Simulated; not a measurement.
# CmO2, PBE: a self-consistent calculation at fixed positions

Program: an electronic-structure code (development build), plane waves with its own PAW datasets. The cell matches entry 9009009 of the Crystallography Open Database, at 0.972 times its volume per atom.

## Input

Lengths are in Å, energies in eV and positions fractional. Keys for the starting density, mixing and convergence are left out.

```yaml
crystal:
  lattice:
    - [0.0, 2.660931, 2.660931]
    - [2.660931, 0.0, 2.660931]
    - [2.660931, 2.660931, 0.0]
  atoms:
    - { symbol: Cm, position: [0.0, 0.0, 0.0] }
    - { symbol: O, position: [0.25, 0.25, 0.25] }
    - { symbol: O, position: [0.75, 0.75, 0.75] }
kpoints:
  mp_grid: { grid: [6, 6, 6], shift: [0.0, 0.0, 0.0] }
magnetization:
  spin_polarized: false
scf:
  occupations: { method: fermi_dirac }
  lower_state_search: "off"
hamiltonian:
  pseudopotentials: { kind: paw }
  xc: pbe
basis:
  ecutwfc: 420
```

## Result

- Free energy: -17329.2235 eV per cell, -5776.4078 eV per atom (its zero depends on the PAW datasets)
- Energy extrapolated to zero smearing: -17329.0294 eV per cell
- Valence electrons: 30
- k-points at the start of the run: 16
- Spin: not polarised

Electrons near each atom are the smooth valence density's integral over a sphere (radii in Å: Cm 1.40, O 0.95). The spheres may overlap, only waves up to 11 Å⁻¹ are summed, and the values aren't ionic charges.

| Atom | Electrons |
|---|---|
| Cm 1 | 15.64 |
| O 2 | 5.68 |
| O 3 | 5.68 |

Long-wave Fourier components of the smooth valence density, as its integral over the cell times exp(-iG·r), in electrons:

| h k l | d, Å | Re | Im |
|---|---|---|---|
| 0 0 1 | 3.073 | 9.83 | 0.00 |
| 0 1 0 | 3.073 | 9.83 | 0.00 |
| 1 0 0 | 3.073 | 9.83 | 0.00 |
| 1 1 1 | 3.073 | 9.83 | 0.00 |
| 0 1 1 | 2.661 | 0.11 | 0.00 |
| 1 0 1 | 2.661 | 0.11 | 0.00 |
| 1 1 0 | 2.661 | 0.11 | 0.00 |
| 0 1 -1 | 1.882 | 10.3 | 0.00 |
| 1 0 -1 | 1.882 | 10.3 | 0.00 |
| 1 1 2 | 1.882 | 10.3 | 0.00 |
| 1 -1 0 | 1.882 | 10.3 | 0.00 |
| 1 2 1 | 1.882 | 10.3 | 0.00 |
| 2 1 1 | 1.882 | 10.3 | 0.00 |
| 0 1 2 | 1.605 | 3.24 | 0.00 |

This state isn't known to be the ground state.
